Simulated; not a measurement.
# Sn8O16, PBEsol +U: a self-consistent calculation at fixed positions

Program: an electronic-structure code (development build), plane waves with its own PAW datasets. The cell is a crystal's, with a point defect. It was generated, and needn't be a real material.

## Input

Lengths are in Å, energies in eV and positions fractional. Keys for the starting density, mixing and convergence are left out.

```yaml
crystal:
  lattice:
    - [4.76017222, 4.76017222, 0.0]
    - [-4.76017222, 4.76017222, 0.0]
    - [0.0, 0.0, 6.28342734]
  atoms:
    - { symbol: Sn, position: [0.0, 0.013074466, 0.016676615] }
    - { symbol: Sn, position: [0.0, 0.013074466, 0.483323385] }
    - { symbol: Sn, position: [0.5, 0.5, 0.0] }
    - { symbol: Sn, position: [0.5, 0.5, 0.5] }
    - { symbol: Sn, position: [0.5, 0.0, 0.25] }
    - { symbol: Sn, position: [0.5, 0.0, 0.75] }
    - { symbol: Sn, position: [0.0, 0.5, 0.25] }
    - { symbol: Sn, position: [0.0, 0.479671924, 0.75] }
    - { symbol: O, position: [0.304, 0.0, 0.0] }
    - { symbol: O, position: [0.304, 0.0, 0.5] }
    - { symbol: O, position: [0.804, 0.5, 0.0] }
    - { symbol: O, position: [0.804, 0.5, 0.5] }
    - { symbol: O, position: [0.696, 0.0, 0.0] }
    - { symbol: O, position: [0.696, 0.0, 0.5] }
    - { symbol: O, position: [0.196, 0.5, 0.0] }
    - { symbol: O, position: [0.196, 0.5, 0.5] }
    - { symbol: O, position: [0.5, 0.696, 0.25] }
    - { symbol: O, position: [0.5, 0.696, 0.75] }
    - { symbol: O, position: [0.0, 0.196, 0.25] }
    - { symbol: O, position: [0.0, 0.196, 0.75] }
    - { symbol: O, position: [0.5, 0.304, 0.25] }
    - { symbol: O, position: [0.5, 0.304, 0.75] }
    - { symbol: O, position: [0.0, 0.804, 0.25] }
    - { symbol: O, position: [0.0, 0.804, 0.75], spin: 1.0 }
kpoints:
  mp_grid: { grid: [3, 3, 3], shift: [0.0, 0.0, 0.5] }
magnetization:
  spin_polarized: true
scf:
  occupations: { method: fermi_dirac, width: 0.0107 }
hamiltonian:
  pseudopotentials: { kind: paw }
  xc: pbesol
  hubbard:
    projectors: all-electron-ortho-atomic
    sites: [{ species: O, l: p, u_eff: 8.83 }]
basis:
  ecutwfc: 420
total_charge: 1
```

## Result

- Free energy: -56530.9087 eV per cell, -2355.4545 eV per atom (its zero depends on the PAW datasets)
- Energy extrapolated to zero smearing: -56530.9087 eV per cell
- Valence electrons: 207
- k-points at the start of the run: 8
- Spin: collinear

Electrons near each atom are the smooth valence density's integral over a sphere (radii in Å: Sn 1.40, O 0.95). The spheres may overlap, only waves up to 11 Å⁻¹ are summed, and the values aren't ionic charges. The spin moments are the program's own, from other spheres that don't overlap.

| Atom | Electrons | Spin moment, μB |
|---|---|---|
| Sn 1 | 12.70 | 0.00 |
| Sn 2 | 12.70 | 0.00 |
| Sn 3 | 12.62 | 0.00 |
| Sn 4 | 12.62 | 0.00 |
| Sn 5 | 12.62 | 0.00 |
| Sn 6 | 12.62 | 0.00 |
| Sn 7 | 12.62 | 0.00 |
| Sn 8 | 12.70 | 0.00 |
| O 9 | 5.86 | 0.00 |
| O 10 | 5.86 | 0.00 |
| O 11 | 5.86 | 0.00 |
| O 12 | 5.86 | 0.00 |
| O 13 | 5.86 | 0.00 |
| O 14 | 5.86 | 0.00 |
| O 15 | 5.86 | 0.00 |
| O 16 | 5.86 | 0.00 |
| O 17 | 5.86 | 0.00 |
| O 18 | 5.86 | 0.00 |
| O 19 | 5.98 | 0.00 |
| O 20 | 5.90 | 0.00 |
| O 21 | 5.86 | 0.00 |
| O 22 | 5.86 | 0.00 |
| O 23 | 5.87 | 0.00 |
| O 24 | 5.50 | 0.87 |

Long-wave Fourier components of the smooth valence density, as its integral over the cell times exp(-iG·r), in electrons:

| h k l | d, Å | Re | Im |
|---|---|---|---|
| 0 1 0 | 6.732 | -0.12 | -3.63 |
| 1 0 0 | 6.732 | -0.34 | 0.00 |
| 0 0 1 | 6.283 | 0.00 | -2.69 |
| 1 1 0 | 4.760 | -0.09 | -3.27 |
| 1 -1 0 | 4.760 | -0.09 | 3.27 |
| 0 1 1 | 4.593 | 1.48 | -2.18 |
| 0 1 -1 | 4.593 | -1.48 | 2.18 |
| 1 0 1 | 4.593 | 0.00 | -2.43 |
| 1 0 -1 | 4.593 | 0.00 | 2.43 |
| 1 1 1 | 3.794 | 1.32 | -1.98 |
| 1 1 -1 | 3.794 | -1.32 | 1.98 |
| 1 -1 1 | 3.794 | -1.32 | -1.98 |
| 1 -1 -1 | 3.794 | 1.32 | 1.98 |
| 0 2 0 | 3.366 | 77.6 | -0.87 |

This state isn't known to be the ground state.
